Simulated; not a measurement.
# OH2, r2SCAN: a self-consistent calculation at fixed positions

Program: an electronic-structure code (development build), plane waves with its own PAW datasets. The system is an isolated atom, molecule or cluster in a periodic box.

## Input

Lengths are in Å, energies in eV and positions fractional. Keys for the starting density, mixing and convergence are left out.

```yaml
crystal:
  lattice:
    - [9.169989, 0.0, 0.0]
    - [0.0, 7.841218, 0.0]
    - [0.0, 0.0, 8.158308]
  atoms:
    - { symbol: O, position: [0.517502776, 0.485969086, 0.464044446] }
    - { symbol: H, position: [0.412848638, 0.517190112, 0.534791806] }
    - { symbol: H, position: [0.587151362, 0.482809888, 0.535955554] }
kpoints:
  mp_grid: { grid: [1, 1, 1], shift: [0.0, 0.0, 0.0] }
magnetization:
  spin_polarized: false
scf:
  occupations: { method: cold, width: 0.141 }
  lower_state_search: "off"
hamiltonian:
  pseudopotentials: { kind: paw }
  xc: r2scan
basis:
  ecutwfc: 500
```

## Result

- Free energy: -599.4675 eV per cell, -199.8225 eV per atom (its zero depends on the PAW datasets)
- Energy extrapolated to zero smearing: -599.4675 eV per cell
- Valence electrons: 8
- k-points at the start of the run: 1
- Spin: not polarised

Electrons near each atom are the smooth valence density's integral over a sphere (radii in Å: O 0.95, H 0.66). The spheres may overlap, only waves up to 11 Å⁻¹ are summed, and the values aren't ionic charges.

| Atom | Electrons |
|---|---|
| O 1 | 5.93 |
| H 2 | 0.70 |
| H 3 | 1.36 |

Long-wave Fourier components of the smooth valence density, as its integral over the cell times exp(-iG·r), in electrons:

| h k l | d, Å | Re | Im |
|---|---|---|---|
| 1 0 0 | 9.170 | -7.48 | 0.68 |
| 0 0 1 | 8.158 | -7.38 | -1.13 |
| 0 1 0 | 7.841 | -7.48 | -0.55 |
| 1 0 1 | 6.095 | 7.06 | 0.47 |
| 1 0 -1 | 6.095 | 6.76 | -1.74 |
| 1 1 0 | 5.960 | 7.10 | -0.12 |
| 1 -1 0 | 5.960 | 6.90 | -1.17 |
| 0 1 1 | 5.653 | 6.81 | 1.56 |
| 0 1 -1 | 5.653 | 7.02 | -0.55 |
| 1 1 1 | 4.812 | -6.61 | -0.92 |
| 1 1 -1 | 4.812 | -6.54 | 1.15 |
| 1 -1 1 | 4.812 | -6.62 | 0.05 |
| 1 -1 -1 | 4.812 | -6.14 | 2.13 |
| 2 0 0 | 4.585 | 6.13 | -1.22 |

This state isn't known to be the ground state.
